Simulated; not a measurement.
# LuBi2O4Br, a composed functional: a self-consistent calculation at fixed positions

Program: an electronic-structure code (development build), plane waves with its own PAW datasets. The cell is disordered. It was generated, and needn't be a real material.

## Input

Lengths are in Å, energies in eV and positions fractional. Keys for the starting density, mixing and convergence are left out.

```yaml
crystal:
  lattice:
    - [4.086516, 0.4662, 1.596011]
    - [-0.231572, 5.436177, 0.854848]
    - [-0.97466, -0.037888, 6.176992]
  atoms:
    - { symbol: Lu, position: [0.998515, 0.216131, 0.255335] }
    - { symbol: Bi, position: [0.147447, 0.750766, 0.96536] }
    - { symbol: Bi, position: [0.506073, 0.181889, 0.729565] }
    - { symbol: O, position: [0.092634, 0.514652, 0.669782] }
    - { symbol: O, position: [0.031914, 0.671955, 0.381616] }
    - { symbol: O, position: [0.619715, 0.961937, 0.083885] }
    - { symbol: O, position: [0.653434, 0.600047, 0.747737] }
    - { symbol: Br, position: [0.468847, 0.817154, 0.450859] }
kpoints:
  mp_grid: { grid: [4, 4, 3], shift: [0.0, 0.5, 0.0] }
magnetization:
  spin_polarized: false
scf:
  occupations: { method: fermi_dirac, width: 0.0353 }
  lower_state_search: "off"
hamiltonian:
  pseudopotentials: { kind: paw }
  xc: { exchange: r2scan, correlation: pbe }
basis:
  ecutwfc: 500
```

## Result

- Free energy: -44614.7151 eV per cell, -5576.8394 eV per atom (its zero depends on the PAW datasets)
- Energy extrapolated to zero smearing: -44614.7021 eV per cell
- Valence electrons: 86
- k-points at the start of the run: 24
- Spin: not polarised

Electrons near each atom are the smooth valence density's integral over a sphere (radii in Å: Lu 1.40, Bi 1.40, O 0.95, Br 1.40). The spheres may overlap, only waves up to 11 Å⁻¹ are summed, and the values aren't ionic charges.

| Atom | Electrons |
|---|---|
| Lu 1 | 22.53 |
| Bi 2 | 12.66 |
| Bi 3 | 12.67 |
| O 4 | 5.42 |
| O 5 | 5.46 |
| O 6 | 5.54 |
| O 7 | 5.47 |
| Br 8 | 6.10 |

Long-wave Fourier components of the smooth valence density, as its integral over the cell times exp(-iG·r), in electrons:

| h k l | d, Å | Re | Im |
|---|---|---|---|
| 0 0 1 | 6.057 | 2.38 | -4.88 |
| 0 1 0 | 5.419 | 4.57 | -5.13 |
| 0 1 1 | 4.333 | -4.41 | -4.47 |
| 1 0 0 | 4.293 | 14.2 | -4.71 |
| 1 0 1 | 3.883 | 1.94 | -29.4 |
| 0 1 -1 | 3.797 | 16.8 | 15.1 |
| 1 1 0 | 3.527 | -2.50 | -2.49 |
| 1 1 1 | 3.442 | -14.5 | -0.62 |
| 1 -1 0 | 3.224 | -14.0 | 8.38 |
| 1 0 -1 | 3.216 | -0.22 | 23.2 |
| 0 0 2 | 3.029 | -19.4 | 0.94 |
| 1 -1 1 | 2.932 | 21.9 | -5.27 |
| 0 1 2 | 2.806 | -5.39 | 27.0 |
| 1 -1 -1 | 2.767 | -25.3 | 2.21 |

This state isn't known to be the ground state.
